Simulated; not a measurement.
# Ba2CoBr6W, r2SCAN: a self-consistent calculation at fixed positions

Program: an electronic-structure code (development build), plane waves with its own PAW datasets. The cell is a known structure type with other elements put in, then strained and with its atoms displaced. It was generated, and needn't be a real material.

## Input

Lengths are in Å, energies in eV and positions fractional. Keys for the starting density, mixing and convergence are left out.

```yaml
crystal:
  lattice:
    - [0.025328, 5.109051, 5.170682]
    - [5.155639, -0.083611, 5.279621]
    - [5.168109, 5.23046, -0.096081]
  atoms:
    - { symbol: Ba, position: [0.255555, 0.216781, 0.25589] }
    - { symbol: Ba, position: [0.715528, 0.737407, 0.814525] }
    - { symbol: Co, position: [0.004207, 0.972463, 0.038858] }
    - { symbol: Br, position: [0.734634, 0.2474, 0.276443] }
    - { symbol: Br, position: [0.232761, 0.77651, 0.259374] }
    - { symbol: Br, position: [0.245383, 0.751274, 0.748235] }
    - { symbol: Br, position: [0.710356, 0.319094, 0.757974] }
    - { symbol: Br, position: [0.259154, 0.248079, 0.752524] }
    - { symbol: Br, position: [0.722421, 0.75109, 0.278622] }
    - { symbol: W, position: [0.512784, 0.480486, 0.454882] }
kpoints:
  mp_grid: { grid: [3, 3, 3], shift: [0.0, 0.5, 0.0] }
magnetization:
  spin_polarized: false
scf:
  occupations: { method: fermi_dirac }
  lower_state_search: "off"
hamiltonian:
  pseudopotentials: { kind: paw }
  xc: r2scan
basis:
  ecutwfc: 500
```

## Result

- Free energy: -44221.2272 eV per cell, -4422.1227 eV per atom (its zero depends on the PAW datasets)
- Energy extrapolated to zero smearing: -44221.0622 eV per cell
- Valence electrons: 93
- k-points at the start of the run: 14
- Spin: not polarised

Electrons near each atom are the smooth valence density's integral over a sphere (radii in Å: Ba 1.40, Co 1.39, Br 1.40, W 1.40). The spheres may overlap, only waves up to 11 Å⁻¹ are summed, and the values aren't ionic charges.

| Atom | Electrons |
|---|---|
| Ba 1 | 7.28 |
| Ba 2 | 7.28 |
| Co 3 | 16.35 |
| Br 4 | 6.60 |
| Br 5 | 6.30 |
| Br 6 | 6.16 |
| Br 7 | 6.15 |
| Br 8 | 6.17 |
| Br 9 | 6.22 |
| W 10 | 12.81 |

Long-wave Fourier components of the smooth valence density, as its integral over the cell times exp(-iG·r), in electrons:

| h k l | d, Å | Re | Im |
|---|---|---|---|
| 0 0 1 | 6.103 | 4.52 | -7.43 |
| 0 1 0 | 6.083 | 3.48 | 1.89 |
| 1 1 1 | 5.958 | 2.62 | -5.34 |
| 1 0 0 | 5.919 | -0.30 | 0.08 |
| 1 1 0 | 5.270 | 24.1 | -1.62 |
| 1 0 1 | 5.208 | 23.4 | -1.97 |
| 0 1 1 | 5.149 | 22.7 | 0.42 |
| 0 1 -1 | 3.779 | 22.9 | 9.41 |
| 1 2 1 | 3.688 | 22.0 | 3.25 |
| 1 0 -1 | 3.678 | 22.5 | 1.94 |
| 1 1 2 | 3.675 | 21.3 | 0.24 |
| 1 -1 0 | 3.648 | 24.4 | -8.65 |
| 2 1 1 | 3.634 | 23.6 | 1.69 |
| 1 2 0 | 3.203 | 4.38 | 3.39 |

This state isn't known to be the ground state.
